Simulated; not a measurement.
# PbTiO3, PBE0: a self-consistent calculation at fixed positions

Program: an electronic-structure code (development build), plane waves with its own PAW datasets. The cell matches entry 2107528 of the Crystallography Open Database, at 1.024 times its volume per atom.

## Input

Lengths are in Å, energies in eV and positions fractional. Keys for the starting density, mixing and convergence are left out.

```yaml
crystal:
  lattice:
    - [3.98164669, 0.0, 0.0]
    - [0.0, 3.98164669, 0.0]
    - [0.0, 0.0, 4.04796883]
  atoms:
    - { symbol: Pb, position: [0.0, 0.0, 0.0] }
    - { symbol: Ti, position: [0.5, 0.5, 0.523], spin: 1.0 }
    - { symbol: O, position: [0.5, 0.5, 0.061] }
    - { symbol: O, position: [0.5, 0.0, 0.563] }
    - { symbol: O, position: [0.0, 0.5, 0.563] }
kpoints:
  mp_grid: { grid: [3, 3, 3], shift: [0, 0, 0] }
magnetization:
  spin_polarized: true
scf:
  occupations: { method: fermi_dirac }
hamiltonian:
  pseudopotentials: { kind: paw }
  xc: pbe0
basis:
  ecutwfc: 420
```

## Result

The hybrid ran on the mesh above. Its free energy and density were then corrected to a 5×5×5 mesh, by adding the change that a PBE run showed between the two meshes.

- Free energy: -16112.2204 eV per cell, -3222.4441 eV per atom (its zero depends on the PAW datasets)
- Valence electrons: 44
- k-points at the start of the run: 6
- Spin: collinear, with every site's spin moment under 0.01 μB

Electrons near each atom are the smooth valence density's integral over a sphere (radii in Å: Pb 1.40, Ti 1.40, O 0.95). The spheres may overlap, only waves up to 11 Å⁻¹ are summed, and the values aren't ionic charges.

| Atom | Electrons |
|---|---|
| Pb 1 | 11.73 |
| Ti 2 | 11.63 |
| O 3 | 5.71 |
| O 4 | 5.72 |
| O 5 | 5.72 |

Long-wave Fourier components of the smooth valence density, as its integral over the cell times exp(-iG·r), in electrons:

| h k l | d, Å | Re | Im |
|---|---|---|---|
| 0 0 1 | 4.048 | -3.82 | 3.26 |
| 0 1 0 | 3.982 | -4.31 | 0.00 |
| 1 0 0 | 3.982 | -4.31 | 0.00 |
| 0 1 1 | 2.839 | 9.67 | 0.67 |
| 0 1 -1 | 2.839 | 9.67 | -0.67 |
| 1 0 1 | 2.839 | 9.67 | 0.67 |
| 1 0 -1 | 2.839 | 9.67 | -0.67 |
| 1 1 0 | 2.815 | 9.32 | 0.00 |
| 1 -1 0 | 2.815 | 9.32 | 0.00 |
| 1 1 1 | 2.311 | 10.0 | -3.40 |
| 1 1 -1 | 2.311 | 10.0 | 3.40 |
| 1 -1 1 | 2.311 | 10.0 | -3.40 |
| 1 -1 -1 | 2.311 | 10.0 | 3.40 |
| 0 0 2 | 2.024 | 15.5 | -7.95 |

This state isn't known to be the ground state. A hybrid can settle in a wrong state on a partly filled d or f shell, so these values are doubtful.
